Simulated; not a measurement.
# F6ReK2, a composed functional: a self-consistent calculation at fixed positions

Program: an electronic-structure code (development build), plane waves with its own PAW datasets. The cell is a slab in vacuum. It was generated, and needn't be a real material.

## Input

Lengths are in Å, energies in eV and positions fractional. Keys for the starting density, mixing and convergence are left out.

```yaml
crystal:
  lattice:
    - [5.925009, 0.0, 0.0]
    - [2.989946, -5.12068, 0.0]
    - [0.0, 0.0, 15.306453]
  atoms:
    - { symbol: F, position: [0.692127, 0.143335, 0.009662] }
    - { symbol: F, position: [0.181849, 0.163284, 0.008688] }
    - { symbol: F, position: [0.165158, 0.691974, 0.007706] }
    - { symbol: F, position: [0.348052, 0.810752, 0.146467] }
    - { symbol: F, position: [0.849184, 0.305785, 0.148636] }
    - { symbol: F, position: [0.850523, 0.839524, 0.145783] }
    - { symbol: Re, position: [0.003715, 0.995608, 0.078694], spin: 2.0 }
    - { symbol: K, position: [0.339076, 0.342707, 0.16825] }
    - { symbol: K, position: [0.677581, 0.658862, 0.280484] }
kpoints:
  mp_grid: { grid: [4, 4, 1], shift: [0.0, 0.0, 0.0] }
magnetization:
  spin_polarized: true
scf:
  occupations: { method: gaussian, width: 0.0205 }
hamiltonian:
  pseudopotentials: { kind: paw }
  xc: { exchange: r2scan, correlation: pbe }
basis:
  ecutwfc: 500
```

## Result

- Free energy: -18825.7367 eV per cell, -2091.7485 eV per atom (its zero depends on the PAW datasets)
- Energy extrapolated to zero smearing: -18825.7348 eV per cell
- Valence electrons: 75
- k-points at the start of the run: 10
- Spin: collinear
- Total spin moment of the cell: about 3.0 μB

Electrons near each atom are the smooth valence density's integral over a sphere (radii in Å: F 0.96, Re 1.40, K 1.40). The spheres may overlap, only waves up to 11 Å⁻¹ are summed, and the values aren't ionic charges. The spin moments are the program's own, from other spheres that don't overlap.

| Atom | Electrons | Spin moment, μB |
|---|---|---|
| F 1 | 6.74 | 0.09 |
| F 2 | 6.69 | 0.05 |
| F 3 | 6.75 | 0.08 |
| F 4 | 6.75 | 0.04 |
| F 5 | 6.80 | 0.06 |
| F 6 | 6.81 | 0.06 |
| Re 7 | 14.13 | 1.23 |
| K 8 | 7.79 | 0.00 |
| K 9 | 7.81 | 0.01 |

Long-wave Fourier components of the smooth valence density, as the integral over the cell of the density times exp(-iG·r), in electrons:

| h k l | d, Å | Re | Im |
|---|---|---|---|
| 0 0 1 | 15.306 | 49.2 | -40.4 |
| 0 0 2 | 7.653 | 10.8 | -36.8 |
| 1 1 0 | 5.141 | 13.6 | 0.83 |
| 0 1 0 | 5.121 | 12.7 | 1.21 |
| 1 0 0 | 5.117 | 12.3 | -0.20 |
| 0 0 3 | 5.102 | -1.28 | -15.7 |
| 1 1 1 | 4.873 | 11.7 | 3.01 |
| 1 1 -1 | 4.873 | 19.6 | 10.0 |
| 0 1 1 | 4.856 | 20.8 | -6.45 |
| 0 1 -1 | 4.856 | 11.2 | -3.10 |
| 1 0 1 | 4.853 | 19.4 | -9.05 |
| 1 0 -1 | 4.853 | 9.80 | -4.02 |
| 1 1 2 | 4.267 | 15.5 | -3.95 |
| 1 1 -2 | 4.267 | 9.17 | 21.2 |

This state isn't known to be the ground state.
